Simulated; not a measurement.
# F6YCs2Na, revPBE: a self-consistent calculation at fixed positions

Program: an electronic-structure code (development build), plane waves with its own PAW datasets. The cell is strained, with displaced atoms. It was generated, and needn't be a real material.

## Input

Lengths are in Å, energies in eV and positions fractional. Keys for the starting density, mixing and convergence are left out.

```yaml
crystal:
  lattice:
    - [0.045284, 4.551199, 4.594437]
    - [4.531524, 0.111252, 4.528469]
    - [4.401199, 4.354905, 0.241577]
  atoms:
    - { symbol: F, position: [0.765096, 0.262152, 0.235021] }
    - { symbol: F, position: [0.235931, 0.755766, 0.242968] }
    - { symbol: F, position: [0.259095, 0.753888, 0.724273] }
    - { symbol: F, position: [0.736917, 0.260416, 0.75792] }
    - { symbol: F, position: [0.234061, 0.265712, 0.754481] }
    - { symbol: F, position: [0.753314, 0.738312, 0.28117] }
    - { symbol: "Y", position: [0.009117, 0.009362, 0.987299] }
    - { symbol: Cs, position: [0.268295, 0.226763, 0.252353] }
    - { symbol: Cs, position: [0.752375, 0.763228, 0.728808] }
    - { symbol: Na, position: [0.497652, 0.48615, 0.523388] }
kpoints:
  mp_grid: { grid: [4, 4, 4], shift: [0.0, 0.0, 0.0] }
magnetization:
  spin_polarized: false
scf:
  occupations: { method: cold, width: 0.0119 }
  lower_state_search: "off"
hamiltonian:
  pseudopotentials: { kind: paw }
  xc: revpbe
basis:
  ecutwfc: 420
```

## Result

- Free energy: -21571.6893 eV per cell, -2157.1689 eV per atom (its zero depends on the PAW datasets)
- Energy extrapolated to zero smearing: -21571.6893 eV per cell
- Valence electrons: 80
- k-points at the start of the run: 36
- Spin: not polarised

Electrons near each atom are the smooth valence density's integral over a sphere (radii in Å: F 0.96, Y 1.40, Cs 1.40, Na 1.40). The spheres may overlap, only waves up to 11 Å⁻¹ are summed, and the values aren't ionic charges.

| Atom | Electrons |
|---|---|
| F 1 | 6.72 |
| F 2 | 6.74 |
| F 3 | 6.73 |
| F 4 | 6.74 |
| F 5 | 6.74 |
| F 6 | 6.71 |
| Y 7 | 9.00 |
| Cs 8 | 6.74 |
| Cs 9 | 6.74 |
| Na 10 | 8.65 |

Long-wave Fourier components of the smooth valence density, as its integral over the cell times exp(-iG·r), in electrons:

| h k l | d, Å | Re | Im |
|---|---|---|---|
| 1 1 1 | 5.262 | 0.85 | 0.07 |
| 1 0 0 | 5.193 | 0.60 | -0.47 |
| 0 1 0 | 5.088 | -0.24 | -1.03 |
| 0 0 1 | 4.892 | -1.73 | 1.74 |
| 0 1 1 | 4.440 | 17.1 | -4.53 |
| 1 1 0 | 4.430 | 17.0 | -1.25 |
| 1 0 1 | 4.389 | 17.1 | -2.09 |
| 2 1 1 | 3.233 | 8.02 | -2.71 |
| 1 2 1 | 3.202 | 7.82 | 1.58 |
| 1 -1 0 | 3.155 | 7.43 | -1.77 |
| 1 1 2 | 3.089 | 7.03 | -4.51 |
| 1 0 -1 | 3.074 | 7.35 | 1.15 |
| 0 1 -1 | 3.014 | 6.66 | -1.88 |
| 2 2 1 | 2.749 | -2.20 | -0.84 |

This state isn't known to be the ground state.
